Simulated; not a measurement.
# Pd2Co2F4, a composed functional: a self-consistent calculation at fixed positions

Program: an electronic-structure code (development build), plane waves with its own PAW datasets. The cell is disordered. It was generated, and needn't be a real material.

## Input

Lengths are in Å, energies in eV and positions fractional. Keys for the starting density, mixing and convergence are left out.

```yaml
crystal:
  lattice:
    - [4.375714, 0.285788, 0.232342]
    - [-0.069717, 4.836514, -0.229116]
    - [1.043823, -0.607589, 4.7691]
  atoms:
    - { symbol: Pd, position: [0.264534, 0.621188, 0.824836] }
    - { symbol: Pd, position: [0.457625, 0.819779, 0.312337] }
    - { symbol: Co, position: [0.772135, 0.271761, 0.47074] }
    - { symbol: Co, position: [0.715637, 0.210932, 0.972885] }
    - { symbol: F, position: [0.802011, 0.743592, 0.700463] }
    - { symbol: F, position: [0.94012, 0.605778, 0.251435] }
    - { symbol: F, position: [0.22037, 0.07237, 0.76159] }
    - { symbol: F, position: [0.261684, 0.266081, 0.475472] }
kpoints:
  mp_grid: { grid: [4, 4, 4], shift: [0.5, 0.5, 0.5] }
magnetization:
  spin_polarized: false
scf:
  occupations: { method: fermi_dirac }
  lower_state_search: "off"
hamiltonian:
  pseudopotentials: { kind: paw }
  xc: { exchange: { rpw86: 0.38, b88: 0.62 }, correlation: pbe }
basis:
  ecutwfc: 420
```

## Result

- Free energy: -27519.4594 eV per cell, -3439.9324 eV per atom (its zero depends on the PAW datasets)
- Energy extrapolated to zero smearing: -27519.1273 eV per cell
- Valence electrons: 98
- k-points at the start of the run: 32
- Spin: not polarised

Electrons near each atom are the smooth valence density's integral over a sphere (radii in Å: Pd 1.40, Co 1.39, F 0.96). The spheres may overlap, only waves up to 11 Å⁻¹ are summed, and the values aren't ionic charges.

| Atom | Electrons |
|---|---|
| Pd 1 | 17.04 |
| Pd 2 | 17.02 |
| Co 3 | 16.22 |
| Co 4 | 16.03 |
| F 5 | 6.63 |
| F 6 | 6.65 |
| F 7 | 6.67 |
| F 8 | 6.70 |

Long-wave Fourier components of the smooth valence density, as its integral over the cell times exp(-iG·r), in electrons:

| h k l | d, Å | Re | Im |
|---|---|---|---|
| 0 1 0 | 4.748 | -3.05 | -3.99 |
| 0 0 1 | 4.670 | -6.61 | 4.35 |
| 1 0 0 | 4.226 | -7.76 | 6.23 |
| 0 1 -1 | 3.701 | -2.70 | 6.66 |
| 1 0 1 | 3.658 | 9.86 | 6.16 |
| 1 1 0 | 3.320 | 13.7 | -3.03 |
| 0 1 1 | 3.051 | 2.08 | 0.95 |
| 1 -1 0 | 3.015 | -28.8 | 7.64 |
| 1 -1 1 | 2.995 | -5.38 | 12.0 |
| 1 1 1 | 2.809 | -2.44 | 22.7 |
| 1 0 -1 | 2.785 | -9.47 | -6.66 |
| 1 1 -1 | 2.613 | 21.5 | 5.41 |
| 0 2 0 | 2.374 | -31.0 | -12.0 |
| 0 0 2 | 2.335 | -0.24 | 20.8 |

This state isn't known to be the ground state.
